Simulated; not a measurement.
# O4Rb2Sm2, PBE: a self-consistent calculation at fixed positions

Program: an electronic-structure code (development build), plane waves with its own PAW datasets. The cell is strained, with displaced atoms. It was generated, and needn't be a real material.

## Input

Lengths are in Å, energies in eV and positions fractional. Keys for the starting density, mixing and convergence are left out.

```yaml
crystal:
  lattice:
    - [5.360722, 3.189847, 0.006971]
    - [-1.681616, 3.007477, -0.070405]
    - [1.857038, 0.956408, 6.568069]
  atoms:
    - { symbol: O, position: [0.27546, 0.507074, 0.670837] }
    - { symbol: O, position: [0.782691, 0.005133, 0.652326] }
    - { symbol: O, position: [0.218537, 0.005809, 0.34493] }
    - { symbol: O, position: [0.722268, 0.505921, 0.339979] }
    - { symbol: Rb, position: [0.002076, 0.000789, 0.001657] }
    - { symbol: Rb, position: [0.507336, 0.490579, 0.999611] }
    - { symbol: Sm, position: [0.012037, 0.496392, 0.502828] }
    - { symbol: Sm, position: [0.499423, 0.004324, 0.494813] }
kpoints:
  mp_grid: { grid: [3, 5, 3], shift: [0.5, 0.5, 0.0] }
magnetization:
  spin_polarized: false
scf:
  occupations: { method: gaussian, width: 0.0516 }
  lower_state_search: "off"
hamiltonian:
  pseudopotentials: { kind: paw }
  xc: pbe
basis:
  ecutwfc: 420
```

## Result

- Free energy: -25293.5882 eV per cell, -3161.6985 eV per atom (its zero depends on the PAW datasets)
- Energy extrapolated to zero smearing: -25293.5679 eV per cell
- Valence electrons: 74
- k-points at the start of the run: 23
- Spin: not polarised

Electrons near each atom are the smooth valence density's integral over a sphere (radii in Å: O 0.95, Rb 1.40, Sm 1.40). The spheres may overlap, only waves up to 11 Å⁻¹ are summed, and the values aren't ionic charges.

| Atom | Electrons |
|---|---|
| O 1 | 5.66 |
| O 2 | 5.66 |
| O 3 | 5.69 |
| O 4 | 5.66 |
| Rb 5 | 7.51 |
| Rb 6 | 7.50 |
| Sm 7 | 14.01 |
| Sm 8 | 13.96 |

Long-wave Fourier components of the smooth valence density, as its integral over the cell times exp(-iG·r), in electrons:

| h k l | d, Å | Re | Im |
|---|---|---|---|
| 0 0 1 | 6.562 | -25.2 | -0.10 |
| 1 0 0 | 5.939 | 0.37 | -0.82 |
| 1 0 1 | 5.275 | 0.24 | 1.44 |
| 1 0 -1 | 3.857 | -0.75 | 0.14 |
| 0 1 0 | 3.442 | 0.00 | -0.74 |
| 1 0 2 | 3.334 | 0.63 | -1.15 |
| 0 0 2 | 3.281 | 19.8 | 0.47 |
| 0 1 -1 | 3.100 | -0.51 | 0.87 |
| 2 0 1 | 3.081 | -5.35 | 0.56 |
| 1 1 0 | 3.028 | -5.63 | 0.53 |
| 0 1 1 | 2.999 | -0.62 | -0.53 |
| 2 0 0 | 2.970 | 8.35 | -1.77 |
| 1 -1 0 | 2.931 | -5.53 | 0.24 |
| 1 1 1 | 2.885 | 8.11 | 0.24 |

This state isn't known to be the ground state.
